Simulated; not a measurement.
# In2Ni4, PBE: a self-consistent calculation at fixed positions

Program: an electronic-structure code (development build), plane waves with its own PAW datasets. The cell is a known structure type with other elements put in, then strained and with its atoms displaced. It was generated, and needn't be a real material.

## Input

Lengths are in Å, energies in eV and positions fractional. Keys for the starting density, mixing and convergence are left out.

```yaml
crystal:
  lattice:
    - [5.267371, 0.017304, 0.012551]
    - [0.019713, 6.093911, 0.047366]
    - [0.006864, 0.022739, 2.858752]
  atoms:
    - { symbol: In, position: [0.007625, 0.015684, 0.969493] }
    - { symbol: In, position: [0.477558, 0.516747, 0.526906] }
    - { symbol: Ni, position: [0.189, 0.390024, 0.010476] }
    - { symbol: Ni, position: [0.816036, 0.632427, 0.003177] }
    - { symbol: Ni, position: [0.657057, 0.132309, 0.5242] }
    - { symbol: Ni, position: [0.329736, 0.873536, 0.502356] }
kpoints:
  mp_grid: { grid: [4, 3, 6], shift: [0.0, 0.0, 0.5] }
magnetization:
  spin_polarized: false
scf:
  occupations: { method: fermi_dirac }
  lower_state_search: "off"
hamiltonian:
  pseudopotentials: { kind: paw }
  xc: pbe
basis:
  ecutwfc: 420
```

## Result

- Free energy: -34549.7419 eV per cell, -5758.2903 eV per atom (its zero depends on the PAW datasets)
- Energy extrapolated to zero smearing: -34549.6779 eV per cell
- Valence electrons: 98
- k-points at the start of the run: 36
- Spin: not polarised

Electrons near each atom are the smooth valence density's integral over a sphere (radii in Å: In 1.40, Ni 1.38). The spheres may overlap, only waves up to 11 Å⁻¹ are summed, and the values aren't ionic charges.

| Atom | Electrons |
|---|---|
| In 1 | 11.99 |
| In 2 | 12.27 |
| Ni 3 | 17.88 |
| Ni 4 | 17.57 |
| Ni 5 | 17.59 |
| Ni 6 | 17.78 |

Long-wave Fourier components of the smooth valence density, as the integral over the cell of the density times exp(-iG·r), in electrons:

| h k l | d, Å | Re | Im |
|---|---|---|---|
| 0 1 0 | 6.093 | -1.16 | 1.36 |
| 1 0 0 | 5.267 | -4.07 | -2.90 |
| 1 1 0 | 3.998 | -1.20 | 1.58 |
| 1 -1 0 | 3.972 | -0.65 | 1.56 |
| 0 2 0 | 3.047 | 14.8 | -3.20 |
| 0 0 1 | 2.858 | 0.10 | 3.69 |
| 1 2 0 | 2.645 | 46.0 | -4.81 |
| 2 0 0 | 2.634 | -16.7 | 0.81 |
| 1 -2 0 | 2.630 | -43.4 | -5.82 |
| 0 1 1 | 2.604 | -21.6 | 2.56 |
| 0 1 -1 | 2.572 | -23.4 | -2.18 |
| 1 0 1 | 2.517 | 32.9 | -0.27 |
| 1 0 -1 | 2.507 | 36.2 | 2.45 |
| 2 1 0 | 2.423 | -22.8 | -3.78 |

This state isn't known to be the ground state. Spin polarisation was switched off, and a magnetic state may lie much lower.
